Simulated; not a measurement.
# NdN2O4Cl, r2SCAN: a self-consistent calculation at fixed positions

Program: an electronic-structure code (development build), plane waves with its own PAW datasets. The cell is a known structure type with other elements put in, at an estimated volume. It was generated, and needn't be a real material.

## Input

Lengths are in Å, energies in eV and positions fractional. Keys for the starting density, mixing and convergence are left out.

```yaml
crystal:
  lattice:
    - [3.46001, 0.0, 0.0]
    - [0.0, 3.46001, 0.0]
    - [0.0, 0.0, 7.957871]
  atoms:
    - { symbol: Nd, position: [0.0, 0.0, 0.0] }
    - { symbol: "N", position: [0.5, 0.5, 0.7155] }
    - { symbol: "N", position: [0.5, 0.5, 0.2845] }
    - { symbol: O, position: [0.5, 0.0, 0.836] }
    - { symbol: O, position: [0.0, 0.5, 0.836] }
    - { symbol: O, position: [0.5, 0.0, 0.164] }
    - { symbol: O, position: [0.0, 0.5, 0.164] }
    - { symbol: Cl, position: [0.0, 0.0, 0.5] }
kpoints:
  mp_grid: { grid: [5, 5, 3], shift: [0.0, 0.0, 0.0] }
magnetization:
  spin_polarized: false
scf:
  occupations: { method: fermi_dirac, width: 0.0248 }
  lower_state_search: standard
hamiltonian:
  pseudopotentials: { kind: paw }
  xc: r2scan
basis:
  ecutwfc: 500
```

## Result

- Free energy: -11454.9813 eV per cell, -1431.8727 eV per atom (its zero depends on the PAW datasets)
- Energy extrapolated to zero smearing: -11454.9622 eV per cell
- Valence electrons: 55
- k-points at the start of the run: 38 (the crystal's symmetry wasn't imposed)
- Spin: not polarised

Electrons near each atom are the smooth valence density's integral over a sphere (radii in Å: Nd 1.40, N 1.02, O 0.95, Cl 1.28). The spheres may overlap, only waves up to 11 Å⁻¹ are summed, and the values aren't ionic charges.

| Atom | Electrons |
|---|---|
| Nd 1 | 12.22 |
| N 2 | 4.04 |
| N 3 | 4.04 |
| O 4 | 5.58 |
| O 5 | 5.58 |
| O 6 | 5.58 |
| O 7 | 5.58 |
| Cl 8 | 5.97 |

Long-wave Fourier components of the smooth valence density, as its integral over the cell times exp(-iG·r), in electrons:

| h k l | d, Å | Re | Im |
|---|---|---|---|
| 0 0 1 | 7.958 | 15.6 | 0.00 |
| 0 0 2 | 3.979 | -2.76 | 0.00 |
| 0 1 0 | 3.460 | 5.06 | 0.00 |
| 1 0 0 | 3.460 | 5.06 | 0.00 |
| 0 1 1 | 3.173 | 4.71 | 0.00 |
| 0 1 -1 | 3.173 | 4.71 | 0.00 |
| 1 0 1 | 3.173 | 4.71 | 0.00 |
| 1 0 -1 | 3.173 | 4.71 | 0.00 |
| 0 0 3 | 2.653 | -10.2 | 0.00 |
| 0 1 2 | 2.611 | 12.8 | 0.00 |
| 0 1 -2 | 2.611 | 12.8 | 0.00 |
| 1 0 2 | 2.611 | 12.8 | 0.00 |
| 1 0 -2 | 2.611 | 12.8 | 0.00 |
| 1 1 0 | 2.447 | -2.95 | 0.00 |

This state isn't known to be the ground state.
